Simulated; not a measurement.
# Ba3In2Cl2O5, a composed functional: a self-consistent calculation at fixed positions

Program: an electronic-structure code (development build), plane waves with its own PAW datasets. The cell matches entry 2002522 of the Crystallography Open Database, at 1.025 times its volume per atom.

## Input

Lengths are in Å, energies in eV and positions fractional. Keys for the starting density, mixing and convergence are left out.

```yaml
crystal:
  lattice:
    - [0.0, 4.270862, 0.0]
    - [4.270862, 0.0, 0.0]
    - [2.135431, 2.135431, -12.56738]
  atoms:
    - { symbol: Ba, position: [0.5, 0.5, 0.0] }
    - { symbol: Ba, position: [0.3386, 0.3386, 0.3228] }
    - { symbol: Ba, position: [0.6614, 0.6614, 0.6772] }
    - { symbol: In, position: [0.0822, 0.0822, 0.8356] }
    - { symbol: In, position: [0.9178, 0.9178, 0.1644] }
    - { symbol: Cl, position: [0.2053, 0.2053, 0.5894] }
    - { symbol: Cl, position: [0.7947, 0.7947, 0.4106] }
    - { symbol: O, position: [0.594, 0.094, 0.812] }
    - { symbol: O, position: [0.094, 0.594, 0.812] }
    - { symbol: O, position: [0.406, 0.906, 0.188] }
    - { symbol: O, position: [0.906, 0.406, 0.188] }
    - { symbol: O, position: [0.0, 0.0, 0.0] }
kpoints:
  mp_grid: { grid: [4, 4, 2], shift: [0.5, 0.5, 0.0] }
magnetization:
  spin_polarized: false
scf:
  occupations: { method: fermi_dirac, width: 0.0115 }
  lower_state_search: "off"
hamiltonian:
  pseudopotentials: { kind: paw }
  xc: { exchange: r2scan, correlation: pbe }
basis:
  ecutwfc: 500
```

## Result

- Free energy: -34142.8082 eV per cell, -2845.2340 eV per atom (its zero depends on the PAW datasets)
- Energy extrapolated to zero smearing: -34142.8082 eV per cell
- Valence electrons: 100
- k-points at the start of the run: 12
- Spin: not polarised

Electrons near each atom are the smooth valence density's integral over a sphere (radii in Å: Ba 1.40, In 1.40, Cl 1.28, O 0.95). The spheres may overlap, only waves up to 11 Å⁻¹ are summed, and the values aren't ionic charges.

| Atom | Electrons |
|---|---|
| Ba 1 | 7.30 |
| Ba 2 | 7.38 |
| Ba 3 | 7.38 |
| In 4 | 11.61 |
| In 5 | 11.61 |
| Cl 6 | 6.28 |
| Cl 7 | 6.28 |
| O 8 | 5.70 |
| O 9 | 5.70 |
| O 10 | 5.70 |
| O 11 | 5.70 |
| O 12 | 5.73 |

Long-wave Fourier components of the smooth valence density, as its integral over the cell times exp(-iG·r), in electrons:

| h k l | d, Å | Re | Im |
|---|---|---|---|
| 0 0 1 | 12.567 | 17.4 | 0.00 |
| 0 0 2 | 6.284 | -17.7 | 0.00 |
| 0 1 0 | 4.210 | 13.2 | 0.00 |
| 0 1 1 | 4.210 | 13.2 | 0.00 |
| 1 0 0 | 4.210 | 13.2 | 0.00 |
| 1 0 1 | 4.210 | 13.2 | 0.00 |
| 0 0 3 | 4.189 | -15.9 | 0.00 |
| 0 1 2 | 3.805 | 3.59 | 0.00 |
| 0 1 -1 | 3.805 | 3.59 | 0.00 |
| 1 0 2 | 3.805 | 3.59 | 0.00 |
| 1 0 -1 | 3.805 | 3.59 | 0.00 |
| 0 1 3 | 3.255 | -7.54 | 0.00 |
| 0 1 -2 | 3.255 | -7.54 | 0.00 |
| 1 0 3 | 3.255 | -7.54 | 0.00 |

This state isn't known to be the ground state.
